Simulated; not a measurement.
# SmNi2Si2, PBE: a self-consistent calculation at fixed positions

Program: an electronic-structure code (development build), plane waves with its own PAW datasets. The cell is strained, with displaced atoms. It was generated, and needn't be a real material.

## Input

Lengths are in Å, energies in eV and positions fractional. Keys for the starting density, mixing and convergence are left out.

```yaml
crystal:
  lattice:
    - [0.05805, 4.037204, -0.003036]
    - [3.935707, 0.05805, -0.045811]
    - [2.051761, 2.051265, -4.719868]
  atoms:
    - { symbol: Sm, position: [0.004906, 0.996653, 0.99493] }
    - { symbol: Ni, position: [0.746687, 0.245531, 0.511506] }
    - { symbol: Ni, position: [0.244752, 0.731504, 0.509883] }
    - { symbol: Si, position: [0.369544, 0.374399, 0.252266] }
    - { symbol: Si, position: [0.617856, 0.639332, 0.736667] }
kpoints:
  mp_grid: { grid: [5, 5, 4], shift: [0.0, 0.0, 0.0] }
magnetization:
  spin_polarized: true
scf:
  occupations: { method: tetrahedron }
hamiltonian:
  pseudopotentials: { kind: paw }
  xc: pbe
basis:
  ecutwfc: 420
```

## Result

- Free energy: -21198.9563 eV per cell, -4239.7913 eV per atom (its zero depends on the PAW datasets)
- Valence electrons: 60
- k-points at the start of the run: 51
- Spin: collinear
- Total spin moment of the cell: about 5.7 μB

Electrons near each atom are the smooth valence density's integral over a sphere (radii in Å: Sm 1.40, Ni 1.38, Si 1.40). The spheres may overlap, only waves up to 11 Å⁻¹ are summed, and the values aren't ionic charges. The spin moments are the program's own, from other spheres that don't overlap.

| Atom | Electrons | Spin moment, μB |
|---|---|---|
| Sm 1 | 13.82 | 5.38 |
| Ni 2 | 18.06 | 0.05 |
| Ni 3 | 18.05 | 0.05 |
| Si 4 | 3.69 | -0.01 |
| Si 5 | 3.91 | -0.01 |

Long-wave Fourier components of the smooth valence density, as its integral over the cell times exp(-iG·r), in electrons:

| h k l | d, Å | Re | Im |
|---|---|---|---|
| 0 0 1 | 4.694 | -19.9 | 2.53 |
| 1 0 1 | 3.709 | 7.75 | -0.16 |
| 1 0 0 | 3.707 | 8.09 | -0.42 |
| 0 1 1 | 3.659 | 9.34 | 0.58 |
| 0 1 0 | 3.598 | 6.65 | 0.23 |
| 1 1 1 | 2.859 | -16.4 | -0.61 |
| 1 -1 0 | 2.777 | -16.5 | 0.94 |
| 0 1 2 | 2.477 | 6.44 | 0.69 |
| 1 0 2 | 2.474 | 8.22 | 0.28 |
| 1 0 -1 | 2.472 | 7.74 | -0.42 |
| 1 1 2 | 2.461 | 31.2 | -0.49 |
| 1 1 0 | 2.423 | 30.7 | 2.32 |
| 0 1 -1 | 2.422 | 8.44 | 0.00 |
| 1 -1 -1 | 2.407 | 30.7 | -0.05 |

This state isn't known to be the ground state. An open f shell has many self-consistent states, and a run often ends in a higher one.
